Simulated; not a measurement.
# CdBiSe2, PBE: a self-consistent calculation at fixed positions

Program: an electronic-structure code (development build), plane waves with its own PAW datasets. The cell is a known structure type with other elements put in, at an estimated volume. It was generated, and needn't be a real material.

## Input

Lengths are in Å, energies in eV and positions fractional. Keys for the starting density, mixing and convergence are left out.

```yaml
crystal:
  lattice:
    - [1.8836, 3.262488, 0.0]
    - [-1.8836, 3.262488, 0.0]
    - [0.0, 0.0, 7.038307]
  atoms:
    - { symbol: Cd, position: [0.0, 0.0, 0.0] }
    - { symbol: Bi, position: [0.0, 0.0, 0.5] }
    - { symbol: Se, position: [0.3333, 0.3334, 0.245] }
    - { symbol: Se, position: [0.6667, 0.6666, 0.755] }
kpoints:
  mp_grid: { grid: [6, 6, 3], shift: [0.0, 0.0, 0.5] }
magnetization:
  spin_polarized: false
scf:
  occupations: { method: fermi_dirac }
  lower_state_search: "off"
hamiltonian:
  pseudopotentials: { kind: paw }
  xc: pbe
basis:
  ecutwfc: 420
```

## Result

- Free energy: -31589.2359 eV per cell, -7897.3090 eV per atom (its zero depends on the PAW datasets)
- Energy extrapolated to zero smearing: -31589.2102 eV per cell
- Valence electrons: 67
- k-points at the start of the run: 34
- Spin: not polarised

Electrons near each atom are the smooth valence density's integral over a sphere (radii in Å: Cd 1.40, Bi 1.40, Se 1.40). The spheres may overlap, only waves up to 11 Å⁻¹ are summed, and the values aren't ionic charges.

| Atom | Electrons |
|---|---|
| Cd 1 | 18.78 |
| Bi 2 | 12.84 |
| Se 3 | 15.13 |
| Se 4 | 15.13 |

Long-wave Fourier components of the smooth valence density, as its integral over the cell times exp(-iG·r), in electrons:

| h k l | d, Å | Re | Im |
|---|---|---|---|
| 0 0 1 | 7.038 | 6.28 | 0.00 |
| 0 0 2 | 3.519 | 0.05 | 0.00 |
| 0 1 0 | 3.263 | 11.2 | 0.00 |
| 1 1 0 | 3.263 | 11.3 | 0.00 |
| 1 0 0 | 3.263 | 11.3 | 0.00 |
| 0 1 1 | 2.960 | -13.4 | 0.00 |
| 0 1 -1 | 2.960 | 24.0 | 0.00 |
| 1 0 1 | 2.960 | -13.5 | 0.00 |
| 1 0 -1 | 2.960 | 24.0 | 0.00 |
| 1 1 1 | 2.960 | 24.0 | 0.00 |
| 1 1 -1 | 2.960 | -13.5 | 0.00 |
| 0 1 2 | 2.393 | 25.4 | 0.00 |
| 0 1 -2 | 2.393 | 27.3 | 0.00 |
| 1 1 2 | 2.393 | 27.3 | 0.00 |

This state isn't known to be the ground state.
